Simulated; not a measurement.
# SbNi, PBE with spin-orbit coupling: a self-consistent calculation at fixed positions

Program: an electronic-structure code (development build), plane waves with its own PAW datasets. The cell is a crystal's, with a point defect. It was generated, and needn't be a real material.

## Input

Lengths are in Å, energies in eV and positions fractional. Keys for the starting density, mixing and convergence are left out.

```yaml
crystal:
  lattice:
    - [-0.006173, 3.11732, 3.126862]
    - [3.12025, -0.014309, 3.134998]
    - [3.103265, 3.108471, 0.002676]
  atoms:
    - { symbol: Sb, position: [0.013584, 0.96956, 0.065552] }
    - { symbol: Ni, position: [0.184259, 0.302119, 0.2443], spin: 2, spin_axis: [0.70651, 0.7077, 0.00061] }
kpoints:
  mp_grid: { grid: [5, 5, 5], shift: [0.5, 0.0, 0.5] }
magnetization:
  noncollinear: true
  spin_orbit: true
scf:
  occupations: { method: fermi_dirac }
hamiltonian:
  pseudopotentials: { kind: paw_fr }
  xc: pbe
basis:
  ecutwfc: 420
```

## Result

- Free energy: -12325.7289 eV per cell, -6162.8645 eV per atom (its zero depends on the PAW datasets)
- Energy extrapolated to zero smearing: -12325.6967 eV per cell
- Valence electrons: 33
- k-points at the start of the run: 125
- Spin: spinor wavefunctions, with every site's spin moment under 0.01 μB

Electrons near each atom are the smooth valence density's integral over a sphere (radii in Å: Sb 1.40, Ni 1.38). The spheres may overlap, only waves up to 11 Å⁻¹ are summed, and the values aren't ionic charges.

| Atom | Electrons |
|---|---|
| Sb 1 | 13.02 |
| Ni 2 | 17.37 |

Long-wave Fourier components of the smooth valence density, as its integral over the cell times exp(-iG·r), in electrons:

| h k l | d, Å | Re | Im |
|---|---|---|---|
| 0 1 0 | 3.620 | 5.16 | -12.0 |
| 1 0 0 | 3.607 | 16.0 | -14.3 |
| 1 1 1 | 3.598 | 7.79 | 11.5 |
| 0 0 1 | 3.593 | 9.77 | -18.7 |
| 1 1 0 | 3.130 | -4.71 | -0.22 |
| 1 0 1 | 3.120 | -4.45 | -10.4 |
| 0 1 1 | 3.115 | -4.35 | 1.98 |
| 1 -1 0 | 2.212 | 14.7 | 5.85 |
| 1 2 1 | 2.212 | 17.5 | -3.06 |
| 0 1 -1 | 2.212 | 16.0 | -0.30 |
| 2 1 1 | 2.208 | 15.8 | 3.26 |
| 1 0 -1 | 2.204 | 16.8 | 6.31 |
| 1 1 2 | 2.196 | 16.1 | -2.53 |
| 1 2 0 | 1.890 | 7.56 | 11.3 |

This state isn't known to be the ground state.
